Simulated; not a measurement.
# Ga2Ca2N2, r2SCAN: a self-consistent calculation at fixed positions

Program: an electronic-structure code (development build), plane waves with its own PAW datasets. The cell is a slab in vacuum. It was generated, and needn't be a real material.

## Input

Lengths are in Å, energies in eV and positions fractional. Keys for the starting density, mixing and convergence are left out.

```yaml
crystal:
  lattice:
    - [3.404907, 0.0, 0.0]
    - [-0.048538, -7.314827, 0.0]
    - [0.0, 0.0, 16.446379]
  atoms:
    - { symbol: Ga, position: [0.959356, 0.080071, 0.159798] }
    - { symbol: Ga, position: [0.526836, 0.919603, 0.044012] }
    - { symbol: Ca, position: [0.983866, 0.657198, 0.155318] }
    - { symbol: Ca, position: [0.512275, 0.370597, 0.05121] }
    - { symbol: "N", position: [0.950789, 0.334437, 0.16232] }
    - { symbol: "N", position: [0.479696, 0.665593, 0.054263] }
kpoints:
  mp_grid: { grid: [5, 3, 1], shift: [0.0, 0.5, 0.0] }
magnetization:
  spin_polarized: false
scf:
  occupations: { method: cold, width: 0.1487 }
  lower_state_search: "off"
hamiltonian:
  pseudopotentials: { kind: paw }
  xc: r2scan
basis:
  ecutwfc: 500
```

## Result

- Free energy: -11994.0590 eV per cell, -1999.0098 eV per atom (its zero depends on the PAW datasets)
- Energy extrapolated to zero smearing: -11994.0595 eV per cell
- Valence electrons: 56
- k-points at the start of the run: 8
- Spin: not polarised

Electrons near each atom are the smooth valence density's integral over a sphere (radii in Å: Ga 1.40, Ca 1.40, N 1.02). The spheres may overlap, only waves up to 11 Å⁻¹ are summed, and the values aren't ionic charges.

| Atom | Electrons |
|---|---|
| Ga 1 | 12.21 |
| Ga 2 | 12.18 |
| Ca 3 | 8.63 |
| Ca 4 | 8.64 |
| N 5 | 4.75 |
| N 6 | 4.85 |

Long-wave Fourier components of the smooth valence density, as its integral over the cell times exp(-iG·r), in electrons:

| h k l | d, Å | Re | Im |
|---|---|---|---|
| 0 0 1 | 16.446 | 41.2 | -31.4 |
| 0 0 2 | 8.223 | 10.7 | -38.8 |
| 0 1 0 | 7.315 | 5.41 | 0.93 |
| 0 1 1 | 6.684 | 2.10 | -0.46 |
| 0 1 -1 | 6.684 | 5.57 | 5.43 |
| 0 0 3 | 5.482 | -9.18 | -22.8 |
| 0 1 2 | 5.465 | 0.26 | 1.95 |
| 0 1 -2 | 5.465 | 1.24 | 8.37 |
| 0 1 3 | 4.387 | 2.29 | 4.50 |
| 0 1 -3 | 4.387 | -3.89 | 6.45 |
| 0 0 4 | 4.112 | -6.99 | -4.10 |
| 0 2 0 | 3.657 | 3.97 | 0.47 |
| 0 1 4 | 3.584 | 6.20 | 3.75 |
| 0 1 -4 | 3.584 | -5.20 | 1.46 |

This state isn't known to be the ground state.
